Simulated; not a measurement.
# ZnAg2Ce, LDA with spin-orbit coupling: a self-consistent calculation at fixed positions

Program: an electronic-structure code (development build), plane waves with its own PAW datasets. The cell is a known structure type with other elements put in, then strained and with its atoms displaced. It was generated, and needn't be a real material.

## Input

Lengths are in Å, energies in eV and positions fractional. Keys for the starting density, mixing and convergence are left out.

```yaml
crystal:
  lattice:
    - [0.044412, 3.390624, 3.375047]
    - [3.616203, 0.01462, 3.40484]
    - [3.517918, 3.322132, 0.112904]
  atoms:
    - { symbol: Zn, position: [0.495484, 0.496701, 0.522887] }
    - { symbol: Ag, position: [0.245912, 0.251875, 0.263325] }
    - { symbol: Ag, position: [0.730309, 0.755524, 0.767011] }
    - { symbol: Ce, position: [0.985576, 0.006837, 0.003005] }
kpoints:
  mp_grid: { grid: [5, 5, 5], shift: [0.5, 0.0, 0.5] }
magnetization:
  noncollinear: true
  spin_orbit: true
scf:
  occupations: { method: fermi_dirac }
hamiltonian:
  pseudopotentials: { kind: paw_fr }
  xc: lda
basis:
  ecutwfc: 420
```

## Result

- Free energy: -24570.7217 eV per cell, -6142.6804 eV per atom (its zero depends on the PAW datasets)
- Energy extrapolated to zero smearing: -24570.6072 eV per cell
- Valence electrons: 62
- k-points at the start of the run: 63
- Spin: spinor wavefunctions, with every site's spin moment under 0.01 μB

Electrons near each atom are the smooth valence density's integral over a sphere (radii in Å: Zn 1.40, Ag 1.40, Ce 1.40). The spheres may overlap, only waves up to 11 Å⁻¹ are summed, and the values aren't ionic charges.

| Atom | Electrons |
|---|---|
| Zn 1 | 11.18 |
| Ag 2 | 18.18 |
| Ag 3 | 18.17 |
| Ce 4 | 9.41 |

Long-wave Fourier components of the smooth valence density, as its integral over the cell times exp(-iG·r), in electrons:

| h k l | d, Å | Re | Im |
|---|---|---|---|
| 1 1 1 | 3.998 | -2.11 | 1.08 |
| 0 1 0 | 3.970 | -2.61 | -0.50 |
| 1 0 0 | 3.931 | -4.46 | 0.22 |
| 0 0 1 | 3.825 | -2.66 | 1.22 |
| 0 1 1 | 3.542 | -12.9 | 1.84 |
| 1 0 1 | 3.348 | -12.9 | -0.08 |
| 1 1 0 | 3.331 | -12.8 | -0.70 |
| 1 2 1 | 2.479 | 31.8 | -2.03 |
| 1 -1 0 | 2.453 | 31.4 | 2.51 |
| 1 1 2 | 2.413 | 30.6 | -4.59 |
| 2 1 1 | 2.392 | 30.6 | 0.48 |
| 1 0 -1 | 2.377 | 30.0 | 5.00 |
| 0 1 -1 | 2.332 | 29.7 | 2.55 |
| 0 2 1 | 2.142 | -5.29 | 0.56 |

This state isn't known to be the ground state. An open f shell has many self-consistent states, and a run often ends in a higher one.
